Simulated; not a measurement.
# RuBe2, RPBE: a self-consistent calculation at fixed positions

Program: an electronic-structure code (development build), plane waves with its own PAW datasets. The cell is a known structure type with other elements put in, at an estimated volume. It was generated, and needn't be a real material.

## Input

Lengths are in Å, energies in eV and positions fractional. Keys for the starting density, mixing and convergence are left out.

```yaml
crystal:
  lattice:
    - [3.47066192, 0.0, 0.0]
    - [0.0, 3.47066192, 0.0]
    - [0.0, 0.0, 2.28632052]
  atoms:
    - { symbol: Ru, position: [0.0, 0.0, 0.0] }
    - { symbol: Be, position: [0.0, 0.5, 0.5] }
    - { symbol: Be, position: [0.5, 0.0, 0.5] }
kpoints:
  mp_grid: { grid: [5, 5, 8], shift: [0.0, 0.0, 0.0] }
magnetization:
  spin_polarized: false
scf:
  occupations: { method: fermi_dirac }
  lower_state_search: "off"
hamiltonian:
  pseudopotentials: { kind: paw }
  xc: rpbe
basis:
  ecutwfc: 420
```

## Result

- Free energy: -6070.2011 eV per cell, -2023.4004 eV per atom (its zero depends on the PAW datasets)
- Energy extrapolated to zero smearing: -6070.1798 eV per cell
- Valence electrons: 20
- k-points at the start of the run: 30
- Spin: not polarised

Electrons near each atom are the smooth valence density's integral over a sphere (radii in Å: Ru 1.40, Be 1.31). The spheres may overlap, only waves up to 11 Å⁻¹ are summed, and the values aren't ionic charges.

| Atom | Electrons |
|---|---|
| Ru 1 | 16.66 |
| Be 2 | 3.45 |
| Be 3 | 3.45 |

Long-wave Fourier components of the smooth valence density, as its integral over the cell times exp(-iG·r), in electrons:

| h k l | d, Å | Re | Im |
|---|---|---|---|
| 0 1 0 | 3.471 | 10.9 | 0.00 |
| 1 0 0 | 3.471 | 10.9 | 0.00 |
| 1 1 0 | 2.454 | 7.14 | 0.00 |
| 1 -1 0 | 2.454 | 7.14 | 0.00 |
| 0 0 1 | 2.286 | 6.67 | 0.00 |
| 0 1 1 | 1.909 | 5.22 | 0.00 |
| 0 1 -1 | 1.909 | 5.22 | 0.00 |
| 1 0 1 | 1.909 | 5.22 | 0.00 |
| 1 0 -1 | 1.909 | 5.22 | 0.00 |
| 0 2 0 | 1.735 | 4.33 | 0.00 |
| 2 0 0 | 1.735 | 4.33 | 0.00 |
| 1 1 1 | 1.673 | 3.98 | 0.00 |
| 1 1 -1 | 1.673 | 3.98 | 0.00 |
| 1 -1 1 | 1.673 | 3.98 | 0.00 |

This state isn't known to be the ground state.
